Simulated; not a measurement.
# O3FeLu, HSE06: a self-consistent calculation at fixed positions

Program: an electronic-structure code (development build), plane waves with its own PAW datasets. The cell is a known structure type with other elements put in, at an estimated volume. It was generated, and needn't be a real material.

## Input

Lengths are in Å, energies in eV and positions fractional. Keys for the starting density, mixing and convergence are left out.

```yaml
crystal:
  lattice:
    - [3.66135028, 0.0, 0.0]
    - [0.0, 3.66135028, 0.0]
    - [0.0, 0.0, 3.66135028]
  atoms:
    - { symbol: O, position: [0.5, 0.0, 0.0], spin: 0.0 }
    - { symbol: O, position: [0.0, 0.5, 0.0], spin: 0.0 }
    - { symbol: O, position: [0.0, 0.0, 0.5], spin: 0.0 }
    - { symbol: Fe, position: [0.0, 0.0, 0.0], spin: 4.0 }
    - { symbol: Lu, position: [0.5, 0.5, 0.5], spin: 0.0 }
kpoints:
  mp_grid: { grid: [5, 5, 5], shift: [0, 0, 0] }
magnetization:
  spin_polarized: true
scf:
  occupations: { method: fermi_dirac }
hamiltonian:
  pseudopotentials: { kind: paw }
  xc: hse06
basis:
  ecutwfc: 420
```

## Result

- Free energy: -20916.0732 eV per cell, -4183.2146 eV per atom (its zero depends on the PAW datasets)
- Energy extrapolated to zero smearing: -20916.0732 eV per cell
- Valence electrons: 59
- k-points at the start of the run: 10
- Spin: collinear
- Total spin moment of the cell: about 1.0 μB

Electrons near each atom are the smooth valence density's integral over a sphere (radii in Å: O 0.95, Fe 1.40, Lu 1.40). The spheres may overlap, only waves up to 11 Å⁻¹ are summed, and the values aren't ionic charges. The spin moments are the program's own, from other spheres that don't overlap.

| Atom | Electrons | Spin moment, μB |
|---|---|---|
| O 1 | 5.86 | 0.01 |
| O 2 | 5.86 | 0.01 |
| O 3 | 5.86 | 0.01 |
| Fe 4 | 17.97 | 0.84 |
| Lu 5 | 22.63 | 0.00 |

Long-wave Fourier components of the smooth valence density, as the integral over the cell of the density times exp(-iG·r), in electrons:

| h k l | d, Å | Re | Im |
|---|---|---|---|
| 0 0 1 | 3.661 | -1.46 | 0.00 |
| 0 1 0 | 3.661 | -1.46 | 0.00 |
| 1 0 0 | 3.661 | -1.46 | 0.00 |
| 0 1 1 | 2.589 | 21.8 | 0.00 |
| 0 1 -1 | 2.589 | 21.9 | 0.00 |
| 1 0 1 | 2.589 | 21.9 | 0.00 |
| 1 0 -1 | 2.589 | 21.8 | 0.00 |
| 1 1 0 | 2.589 | 21.8 | 0.00 |
| 1 -1 0 | 2.589 | 21.9 | 0.00 |
| 1 1 1 | 2.114 | -14.3 | 0.00 |
| 1 1 -1 | 2.114 | -14.3 | 0.00 |
| 1 -1 1 | 2.114 | -14.3 | 0.00 |
| 1 -1 -1 | 2.114 | -14.3 | 0.00 |
| 0 0 2 | 1.831 | 27.0 | 0.00 |

This state isn't known to be the ground state. A hybrid can settle in a wrong state on a partly filled d or f shell, so these values are doubtful.
